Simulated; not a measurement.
# Cu4Ca2O6, PBE +U: a self-consistent calculation at fixed positions

Program: an electronic-structure code (development build), plane waves with its own PAW datasets. The cell is a known structure type with other elements put in, then strained and with its atoms displaced. It was generated, and needn't be a real material.

## Input

Lengths are in Å, energies in eV and positions fractional. Keys for the starting density, mixing and convergence are left out.

```yaml
crystal:
  lattice:
    - [9.986367, 0.108076, -0.002788]
    - [0.039512, 3.765668, -0.06088]
    - [-0.000861, -0.051409, 3.230167]
  atoms:
    - { symbol: Cu, position: [0.071223, 0.748224, 0.710049], spin: 1.0 }
    - { symbol: Cu, position: [0.42717, 0.740611, 0.718774], spin: 1.0 }
    - { symbol: Cu, position: [0.572587, 0.25763, 0.284918], spin: 1.0 }
    - { symbol: Cu, position: [0.927145, 0.236719, 0.274117], spin: -1.0 }
    - { symbol: Ca, position: [0.244494, 0.253862, 0.23682] }
    - { symbol: Ca, position: [0.753243, 0.75194, 0.753425] }
    - { symbol: O, position: [0.060669, 0.250522, 0.751021] }
    - { symbol: O, position: [0.439491, 0.244677, 0.755641] }
    - { symbol: O, position: [0.562747, 0.737309, 0.243997] }
    - { symbol: O, position: [0.936359, 0.757319, 0.239222] }
    - { symbol: O, position: [0.249535, 0.764163, 0.382437] }
    - { symbol: O, position: [0.755737, 0.251491, 0.620119] }
kpoints:
  mp_grid: { grid: [2, 5, 6], shift: [0.0, 0.5, 0.5] }
magnetization:
  spin_polarized: true
scf:
  occupations: { method: fermi_dirac, width: 0.0163 }
hamiltonian:
  pseudopotentials: { kind: paw }
  xc: pbe
  hubbard:
    projectors: all-electron-ortho-atomic
    sites: [{ species: Cu, l: d, u_eff: 1.3 }]
basis:
  ecutwfc: 420
```

## Result

- Free energy: -33534.1464 eV per cell, -2794.5122 eV per atom (its zero depends on the PAW datasets)
- Energy extrapolated to zero smearing: -33534.1439 eV per cell
- Valence electrons: 132
- k-points at the start of the run: 30
- Spin: collinear
- Total spin moment of the cell: about 0.7 μB

Electrons near each atom are the smooth valence density's integral over a sphere (radii in Å: Cu 1.40, Ca 1.40, O 0.95). The spheres may overlap, only waves up to 11 Å⁻¹ are summed, and the values aren't ionic charges. The spin moments are the program's own, from other spheres that don't overlap.

| Atom | Electrons | Spin moment, μB |
|---|---|---|
| Cu 1 | 19.27 | 0.11 |
| Cu 2 | 19.24 | 0.11 |
| Cu 3 | 19.28 | 0.11 |
| Cu 4 | 19.36 | 0.09 |
| Ca 5 | 9.32 | 0.00 |
| Ca 6 | 9.37 | 0.00 |
| O 7 | 5.73 | 0.04 |
| O 8 | 5.71 | 0.04 |
| O 9 | 5.72 | 0.04 |
| O 10 | 5.74 | 0.03 |
| O 11 | 5.79 | 0.03 |
| O 12 | 5.80 | 0.03 |

Long-wave Fourier components of the smooth valence density, as its integral over the cell times exp(-iG·r), in electrons:

| h k l | d, Å | Re | Im |
|---|---|---|---|
| 1 0 0 | 9.985 | 0.79 | 0.33 |
| 2 0 0 | 4.992 | 30.5 | 0.42 |
| 0 1 0 | 3.764 | -0.25 | 0.02 |
| 1 1 0 | 3.547 | 19.6 | 0.24 |
| 1 -1 0 | 3.497 | -13.9 | 0.47 |
| 3 0 0 | 3.328 | -1.31 | 0.26 |
| 0 0 1 | 3.229 | -17.7 | -0.13 |
| 1 0 -1 | 3.072 | -14.0 | 0.46 |
| 1 0 1 | 3.072 | 14.1 | 0.06 |
| 2 1 0 | 3.037 | -1.11 | 1.49 |
| 2 -1 0 | 2.975 | -0.13 | 1.47 |
| 2 0 -1 | 2.711 | 0.04 | 1.04 |
| 2 0 1 | 2.711 | -1.74 | 1.40 |
| 3 1 0 | 2.520 | 39.9 | 2.39 |

This state isn't known to be the ground state.
